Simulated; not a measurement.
# Ga2H2Ge2Ca2Ni2Lu2C4, a composed functional: a self-consistent calculation at fixed positions

Program: an electronic-structure code (development build), plane waves with its own PAW datasets. The cell is a stack of two films. It was generated, and needn't be a real material.

## Input

Lengths are in Å, energies in eV and positions fractional. Keys for the starting density, mixing and convergence are left out.

```yaml
crystal:
  lattice:
    - [3.981032, -0.070626, -0.013521]
    - [1.663269, -4.295859, -0.01265]
    - [-0.048945, 0.024086, 14.392094]
  atoms:
    - { symbol: Ga, position: [0.930606, 0.678152, 0.116145] }
    - { symbol: Ga, position: [0.921328, 0.640478, 0.396809] }
    - { symbol: H, position: [0.930806, 0.626856, 0.218121] }
    - { symbol: H, position: [0.901957, 0.67373, 0.51882] }
    - { symbol: Ge, position: [0.607538, 0.316479, 0.071103] }
    - { symbol: Ge, position: [0.606216, 0.363864, 0.359494] }
    - { symbol: Ca, position: [0.292392, 0.966123, 0.228132] }
    - { symbol: Ca, position: [0.287766, 0.992457, 0.545634] }
    - { symbol: Ni, position: [0.371441, 0.062343, 0.733686] }
    - { symbol: Ni, position: [0.507582, 0.543222, 0.935867] }
    - { symbol: Lu, position: [0.794144, 0.489186, 0.728205] }
    - { symbol: Lu, position: [0.91297, 0.990306, 0.917713] }
    - { symbol: C, position: [0.906002, 0.927431, 0.702872] }
    - { symbol: C, position: [0.969331, 0.543974, 0.900667] }
    - { symbol: C, position: [0.155946, 0.817708, 0.657936] }
    - { symbol: C, position: [0.28864, 0.334877, 0.844297] }
kpoints:
  mp_grid: { grid: [5, 4, 2], shift: [0.0, 0.5, 0.0] }
magnetization:
  spin_polarized: false
scf:
  occupations: { method: fermi_dirac }
  lower_state_search: "off"
hamiltonian:
  pseudopotentials: { kind: paw }
  xc: { exchange: { rpw86: 0.11, b88: 0.89 }, correlation: lyp }
basis:
  ecutwfc: 420
```

## Result

- Free energy: -62109.2723 eV per cell, -3881.8295 eV per atom (its zero depends on the PAW datasets)
- Energy extrapolated to zero smearing: -62109.1812 eV per cell
- Valence electrons: 178
- k-points at the start of the run: 20
- Spin: not polarised

Electrons near each atom are the smooth valence density's integral over a sphere (radii in Å: Ga 1.40, H 0.66, Ge 1.40, Ca 1.40, Ni 1.38, Lu 1.40, C 1.06). The spheres may overlap, only waves up to 11 Å⁻¹ are summed, and the values aren't ionic charges.

| Atom | Electrons |
|---|---|
| Ga 1 | 12.38 |
| Ga 2 | 12.29 |
| H 3 | 0.74 |
| H 4 | 0.67 |
| Ge 5 | 13.21 |
| Ge 6 | 13.14 |
| Ca 7 | 8.45 |
| Ca 8 | 8.80 |
| Ni 9 | 18.41 |
| Ni 10 | 18.44 |
| Lu 11 | 23.19 |
| Lu 12 | 23.39 |
| C 13 | 4.78 |
| C 14 | 4.19 |
| C 15 | 4.86 |
| C 16 | 3.99 |

Long-wave Fourier components of the smooth valence density, as its integral over the cell times exp(-iG·r), in electrons:

| h k l | d, Å | Re | Im |
|---|---|---|---|
| 0 0 1 | 14.392 | 28.8 | 33.1 |
| 0 0 2 | 7.196 | -10.8 | 18.4 |
| 0 0 3 | 4.797 | 22.5 | -19.1 |
| 0 1 0 | 4.266 | -11.6 | 2.45 |
| 0 1 -1 | 4.093 | -7.73 | -10.9 |
| 0 1 1 | 4.086 | 2.14 | 8.58 |
| 1 0 0 | 3.687 | 1.59 | 25.9 |
| 0 1 -2 | 3.675 | -4.31 | 15.3 |
| 0 1 2 | 3.664 | -0.16 | -1.41 |
| 0 0 4 | 3.598 | -6.05 | 37.8 |
| 1 0 -1 | 3.576 | -0.09 | 12.5 |
| 1 0 1 | 3.567 | -0.95 | 14.8 |
| 1 1 0 | 3.524 | 11.5 | -8.00 |
| 1 1 -1 | 3.429 | 5.87 | 22.5 |

This state isn't known to be the ground state.
